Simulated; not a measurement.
# Pb2I2Se2, PBE: a self-consistent calculation at fixed positions

Program: an electronic-structure code (development build), plane waves with its own PAW datasets. The cell is a known structure type with other elements put in, then strained and with its atoms displaced. It was generated, and needn't be a real material.

## Input

Lengths are in Å, energies in eV and positions fractional. Keys for the starting density, mixing and convergence are left out.

```yaml
crystal:
  lattice:
    - [4.250334, 0.055263, 0.020902]
    - [0.055263, 4.561429, 0.055644]
    - [0.043408, 0.115558, 8.926467]
  atoms:
    - { symbol: Pb, position: [0.235865, 0.19003, 0.186149] }
    - { symbol: Pb, position: [0.790619, 0.76388, 0.833125] }
    - { symbol: I, position: [0.256153, 0.197252, 0.677007] }
    - { symbol: I, position: [0.748442, 0.686067, 0.345676] }
    - { symbol: Se, position: [0.739787, 0.184076, 0.987077] }
    - { symbol: Se, position: [0.222159, 0.703312, 0.985401] }
kpoints:
  mp_grid: { grid: [4, 4, 2], shift: [0.5, 0.0, 0.5] }
magnetization:
  spin_polarized: false
scf:
  occupations: { method: fermi_dirac }
  lower_state_search: "off"
hamiltonian:
  pseudopotentials: { kind: paw }
  xc: pbe
basis:
  ecutwfc: 420
```

## Result

- Free energy: -49774.9464 eV per cell, -8295.8244 eV per atom (its zero depends on the PAW datasets)
- Energy extrapolated to zero smearing: -49774.8749 eV per cell
- Valence electrons: 94
- k-points at the start of the run: 16
- Spin: not polarised

Electrons near each atom are the smooth valence density's integral over a sphere (radii in Å: Pb 1.40, I 1.40, Se 1.40). The spheres may overlap, only waves up to 11 Å⁻¹ are summed, and the values aren't ionic charges.

| Atom | Electrons |
|---|---|
| Pb 1 | 11.96 |
| Pb 2 | 12.33 |
| I 3 | 15.07 |
| I 4 | 15.07 |
| Se 5 | 15.23 |
| Se 6 | 15.29 |

Long-wave Fourier components of the smooth valence density, as its integral over the cell times exp(-iG·r), in electrons:

| h k l | d, Å | Re | Im |
|---|---|---|---|
| 0 0 1 | 8.924 | 25.5 | 3.07 |
| 0 1 0 | 4.559 | 5.29 | 0.95 |
| 0 0 2 | 4.462 | 1.10 | 7.87 |
| 1 0 0 | 4.249 | 4.16 | -0.06 |
| 0 1 1 | 4.102 | 7.79 | 5.79 |
| 0 1 -1 | 4.020 | 0.63 | -4.74 |
| 1 0 1 | 3.850 | 7.98 | 0.58 |
| 1 0 -1 | 3.823 | -1.74 | -1.52 |
| 0 1 2 | 3.229 | -31.5 | -3.90 |
| 0 1 -2 | 3.150 | 27.6 | 12.0 |
| 1 1 0 | 3.148 | -14.1 | 2.07 |
| 1 0 2 | 3.092 | -29.5 | 5.93 |
| 1 -1 0 | 3.071 | 12.6 | -6.00 |
| 1 0 -2 | 3.063 | 29.4 | 2.64 |

This state isn't known to be the ground state.
